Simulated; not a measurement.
# LuFe2O4, PBE: a self-consistent calculation at fixed positions

Program: an electronic-structure code (development build), plane waves with its own PAW datasets. The cell matches entry 9007824 of the Crystallography Open Database, at 0.981 times its volume per atom.

## Input

Lengths are in Å, energies in eV and positions fractional. Keys for the starting density, mixing and convergence are left out.

```yaml
crystal:
  lattice:
    - [3.419099, 0.0, 0.0]
    - [-1.70955, 2.96103, 0.0]
    - [0.0, -1.974017, 8.374011]
  atoms:
    - { symbol: Lu, position: [0.0, 0.0, 0.0] }
    - { symbol: Fe, position: [0.21518, 0.43036, 0.64554] }
    - { symbol: Fe, position: [0.78482, 0.56964, 0.35446] }
    - { symbol: O, position: [0.1281, 0.2562, 0.3843] }
    - { symbol: O, position: [0.8719, 0.7438, 0.6157] }
    - { symbol: O, position: [0.2926, 0.5852, 0.8778] }
    - { symbol: O, position: [0.7074, 0.4148, 0.1222] }
kpoints:
  mp_grid: { grid: [6, 6, 2], shift: [0.0, 0.5, 0.5] }
magnetization:
  spin_polarized: false
scf:
  occupations: { method: fermi_dirac, width: 0.0926 }
  lower_state_search: "off"
hamiltonian:
  pseudopotentials: { kind: paw }
  xc: pbe
basis:
  ecutwfc: 420
```

## Result

- Free energy: -25964.7949 eV per cell, -3709.2564 eV per atom (its zero depends on the PAW datasets)
- Energy extrapolated to zero smearing: -25964.6624 eV per cell
- Valence electrons: 81
- k-points at the start of the run: 21
- Spin: not polarised

Electrons near each atom are the smooth valence density's integral over a sphere (radii in Å: Lu 1.40, Fe 1.40, O 0.95). The spheres may overlap, only waves up to 11 Å⁻¹ are summed, and the values aren't ionic charges.

| Atom | Electrons |
|---|---|
| Lu 1 | 23.15 |
| Fe 2 | 15.93 |
| Fe 3 | 15.93 |
| O 4 | 5.62 |
| O 5 | 5.62 |
| O 6 | 5.76 |
| O 7 | 5.76 |

Long-wave Fourier components of the smooth valence density, as its integral over the cell times exp(-iG·r), in electrons:

| h k l | d, Å | Re | Im |
|---|---|---|---|
| 0 0 1 | 8.374 | 4.70 | 0.00 |
| 0 0 2 | 4.187 | 15.0 | 0.00 |
| 1 0 0 | 2.941 | 25.6 | 0.00 |
| 0 1 -1 | 2.941 | 25.6 | 0.00 |
| 1 -1 0 | 2.941 | 25.6 | 0.00 |
| 1 0 -1 | 2.882 | -11.3 | 0.00 |
| 0 1 0 | 2.882 | -11.3 | 0.00 |
| 1 -1 1 | 2.882 | -11.3 | 0.00 |
| 0 0 3 | 2.791 | 35.7 | 0.00 |
| 1 0 1 | 2.678 | 25.5 | 0.00 |
| 1 -1 -1 | 2.678 | 25.5 | 0.00 |
| 0 1 -2 | 2.678 | 25.5 | 0.00 |
| 1 0 -2 | 2.551 | 21.0 | 0.00 |
| 1 -1 2 | 2.551 | 21.0 | 0.00 |

This state isn't known to be the ground state.
